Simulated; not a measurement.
# Al2Nd2, r2SCAN: a self-consistent calculation at fixed positions

Program: an electronic-structure code (development build), plane waves with its own PAW datasets. The cell matches entry 9008801 of the Crystallography Open Database, at 1.018 times its volume per atom.

## Input

Lengths are in Å, energies in eV and positions fractional. Keys for the starting density, mixing and convergence are left out.

```yaml
crystal:
  lattice:
    - [3.75217589, 3.75217589, 0.0]
    - [0.0, 3.75217589, 3.75217589]
    - [3.75217589, 0.0, 3.75217589]
  atoms:
    - { symbol: Al, position: [0.0, 0.0, 0.0] }
    - { symbol: Al, position: [0.5, 0.5, 0.5] }
    - { symbol: Nd, position: [0.25, 0.25, 0.25], spin: 3.0 }
    - { symbol: Nd, position: [0.75, 0.75, 0.75], spin: -3.0 }
kpoints:
  mp_grid: { grid: [4, 4, 4], shift: [0.0, 0.0, 0.0] }
magnetization:
  spin_polarized: true
scf:
  occupations: { method: fermi_dirac, width: 0.0106 }
hamiltonian:
  pseudopotentials: { kind: paw }
  xc: r2scan
basis:
  ecutwfc: 500
```

## Result

- Free energy: -15772.8313 eV per cell, -3943.2078 eV per atom (its zero depends on the PAW datasets)
- Energy extrapolated to zero smearing: -15772.8310 eV per cell
- Valence electrons: 34
- k-points at the start of the run: 36 (the crystal's symmetry wasn't imposed)
- Spin: collinear
- Total spin moment of the cell: about 0.0 μB

Electrons near each atom are the smooth valence density's integral over a sphere (radii in Å: Al 1.40, Nd 1.40). The spheres may overlap, only waves up to 11 Å⁻¹ are summed, and the values aren't ionic charges. The spin moments are the program's own, from other spheres that don't overlap.

| Atom | Electrons | Spin moment, μB |
|---|---|---|
| Al 1 | 1.91 | 0.00 |
| Al 2 | 1.91 | 0.00 |
| Nd 3 | 11.52 | 3.21 |
| Nd 4 | 11.52 | -3.21 |

Long-wave Fourier components of the smooth valence density, as its integral over the cell times exp(-iG·r), in electrons:

| h k l | d, Å | Re | Im |
|---|---|---|---|
| 0 1 1 | 3.752 | -14.4 | 0.00 |
| 1 0 1 | 3.752 | -14.4 | 0.00 |
| 1 1 0 | 3.752 | -14.4 | 0.00 |
| 0 1 -1 | 2.653 | 11.3 | 0.00 |
| 1 0 -1 | 2.653 | 11.3 | 0.00 |
| 1 1 2 | 2.653 | 11.3 | 0.00 |
| 1 2 1 | 2.653 | 11.3 | 0.00 |
| 1 -1 0 | 2.653 | 11.3 | 0.00 |
| 2 1 1 | 2.653 | 11.3 | 0.00 |
| 0 0 2 | 2.166 | -8.14 | 0.00 |
| 0 2 0 | 2.166 | -8.14 | 0.00 |
| 2 0 0 | 2.166 | -8.16 | 0.00 |
| 2 2 2 | 2.166 | -8.14 | 0.00 |
| 0 2 2 | 1.876 | 5.17 | 0.00 |

A later search on this cell and these settings reached a state 5.8 meV per atom lower, so the state above isn't the ground state. An open f shell has many self-consistent states, and a run often ends in a higher one.
